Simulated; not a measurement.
# In2Yb2, PBEsol with spin-orbit coupling: a self-consistent calculation at fixed positions

Program: an electronic-structure code (development build), plane waves with its own PAW datasets. The cell matches entry 1538935 of the Crystallography Open Database, at 0.979 times its volume per atom.

## Input

Lengths are in Å, energies in eV and positions fractional. Keys for the starting density, mixing and convergence are left out.

```yaml
crystal:
  lattice:
    - [3.80078491, 0.0, 3.80078491]
    - [0.0, 3.80078491, 0.0]
    - [3.80078491, 0.0, -3.80078491]
  atoms:
    - { symbol: In, position: [0.0, 0.0, 0.0] }
    - { symbol: In, position: [0.5, 0.0, 0.5] }
    - { symbol: Yb, position: [0.0, 0.5, 0.5], spin: 1, spin_axis: [0.70711, 0.0, -0.70711] }
    - { symbol: Yb, position: [0.5, 0.5, 0.0], spin: 1, spin_axis: [0.70711, 0.0, -0.70711] }
kpoints:
  mp_grid: { grid: [4, 5, 4], shift: [0.0, 0.5, 0.0] }
magnetization:
  noncollinear: true
  spin_orbit: true
scf:
  occupations: { method: fermi_dirac, width: 0.1164 }
hamiltonian:
  pseudopotentials: { kind: paw_fr }
  xc: pbesol
basis:
  ecutwfc: 420
```

## Result

- Free energy: -38441.0543 eV per cell, -9610.2636 eV per atom (its zero depends on the PAW datasets)
- Energy extrapolated to zero smearing: -38440.8990 eV per cell
- Valence electrons: 74
- k-points at the start of the run: 27
- Spin: spinor wavefunctions, with every site's spin moment under 0.01 μB

Electrons near each atom are the smooth valence density's integral over a sphere (radii in Å: In 1.40, Yb 1.40). The spheres may overlap, only waves up to 11 Å⁻¹ are summed, and the values aren't ionic charges.

| Atom | Electrons |
|---|---|
| In 1 | 11.50 |
| In 2 | 11.50 |
| Yb 3 | 21.97 |
| Yb 4 | 21.97 |

Long-wave Fourier components of the smooth valence density, as its integral over the cell times exp(-iG·r), in electrons:

| h k l | d, Å | Re | Im |
|---|---|---|---|
| 0 1 0 | 3.801 | -18.8 | 0.00 |
| 1 0 1 | 3.801 | -18.8 | 0.00 |
| 1 0 -1 | 3.801 | -18.8 | 0.00 |
| 0 0 2 | 2.688 | 44.1 | 0.00 |
| 1 1 1 | 2.688 | 44.1 | 0.00 |
| 1 1 -1 | 2.688 | 44.1 | 0.00 |
| 1 -1 1 | 2.688 | 44.1 | 0.00 |
| 1 -1 -1 | 2.688 | 44.1 | 0.00 |
| 2 0 0 | 2.688 | 44.1 | 0.00 |
| 0 1 2 | 2.194 | -15.6 | 0.00 |
| 0 1 -2 | 2.194 | -15.6 | 0.00 |
| 2 1 0 | 2.194 | -15.6 | 0.00 |
| 2 -1 0 | 2.194 | -15.6 | 0.00 |
| 0 2 0 | 1.900 | 31.3 | 0.00 |

This state isn't known to be the ground state.
